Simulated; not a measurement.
# Ag4ScBe3Se3, r2SCAN: a self-consistent calculation at fixed positions

Program: an electronic-structure code (development build), plane waves with its own PAW datasets. The cell is a stack of two films. It was generated, and needn't be a real material.

## Input

Lengths are in Å, energies in eV and positions fractional. Keys for the starting density, mixing and convergence are left out.

```yaml
crystal:
  lattice:
    - [4.290146, 0.00341, -0.003759]
    - [1.693548, -3.387287, -0.002364]
    - [-0.011326, 0.003354, 12.934329]
  atoms:
    - { symbol: Ag, position: [0.048742, 0.154222, 0.227474] }
    - { symbol: Ag, position: [0.655224, 0.848467, 0.320237] }
    - { symbol: Ag, position: [0.451867, 0.459142, 0.137717] }
    - { symbol: Ag, position: [0.844933, 0.755056, 0.045844] }
    - { symbol: Sc, position: [0.248624, 0.56239, 0.40911] }
    - { symbol: Be, position: [0.480184, 0.284572, 0.558994] }
    - { symbol: Be, position: [0.819628, 0.612703, 0.726574] }
    - { symbol: Be, position: [0.145834, 0.939732, 0.894602] }
    - { symbol: Se, position: [0.812198, 0.605389, 0.597227] }
    - { symbol: Se, position: [0.154811, 0.928263, 0.76759] }
    - { symbol: Se, position: [0.478876, 0.277517, 0.932733] }
kpoints:
  mp_grid: { grid: [5, 5, 2], shift: [0.0, 0.5, 0.0] }
magnetization:
  spin_polarized: false
scf:
  occupations: { method: gaussian, width: 0.0161 }
  lower_state_search: "off"
hamiltonian:
  pseudopotentials: { kind: paw }
  xc: r2scan
basis:
  ecutwfc: 500
```

## Result

- Free energy: -49265.2627 eV per cell, -4478.6602 eV per atom (its zero depends on the PAW datasets)
- Energy extrapolated to zero smearing: -49265.2620 eV per cell
- Valence electrons: 141
- k-points at the start of the run: 26
- Spin: not polarised

Electrons near each atom are the smooth valence density's integral over a sphere (radii in Å: Ag 1.40, Sc 1.40, Be 1.31, Se 1.40). The spheres may overlap, only waves up to 11 Å⁻¹ are summed, and the values aren't ionic charges.

| Atom | Electrons |
|---|---|
| Ag 1 | 18.29 |
| Ag 2 | 18.33 |
| Ag 3 | 18.28 |
| Ag 4 | 18.24 |
| Sc 5 | 9.66 |
| Be 6 | 1.85 |
| Be 7 | 3.11 |
| Be 8 | 3.38 |
| Se 9 | 15.51 |
| Se 10 | 15.58 |
| Se 11 | 15.29 |

Long-wave Fourier components of the smooth valence density, as its integral over the cell times exp(-iG·r), in electrons:

| h k l | d, Å | Re | Im |
|---|---|---|---|
| 0 0 1 | 12.934 | 18.2 | -25.7 |
| 0 0 2 | 6.467 | -11.5 | -8.84 |
| 0 0 3 | 4.311 | 9.04 | 3.72 |
| 1 0 0 | 3.839 | -0.54 | 7.38 |
| 1 0 -1 | 3.682 | -15.3 | -10.2 |
| 1 0 1 | 3.679 | -2.17 | 3.43 |
| 1 1 0 | 3.404 | -6.09 | 9.14 |
| 0 1 0 | 3.389 | -4.24 | 13.5 |
| 1 0 -2 | 3.303 | -25.1 | 26.7 |
| 1 0 2 | 3.299 | 0.04 | 3.79 |
| 1 1 -1 | 3.293 | 8.26 | 13.1 |
| 1 1 1 | 3.291 | 14.7 | 24.2 |
| 0 1 -1 | 3.278 | 5.83 | -15.3 |
| 0 1 1 | 3.278 | -0.70 | -9.81 |

This state isn't known to be the ground state.
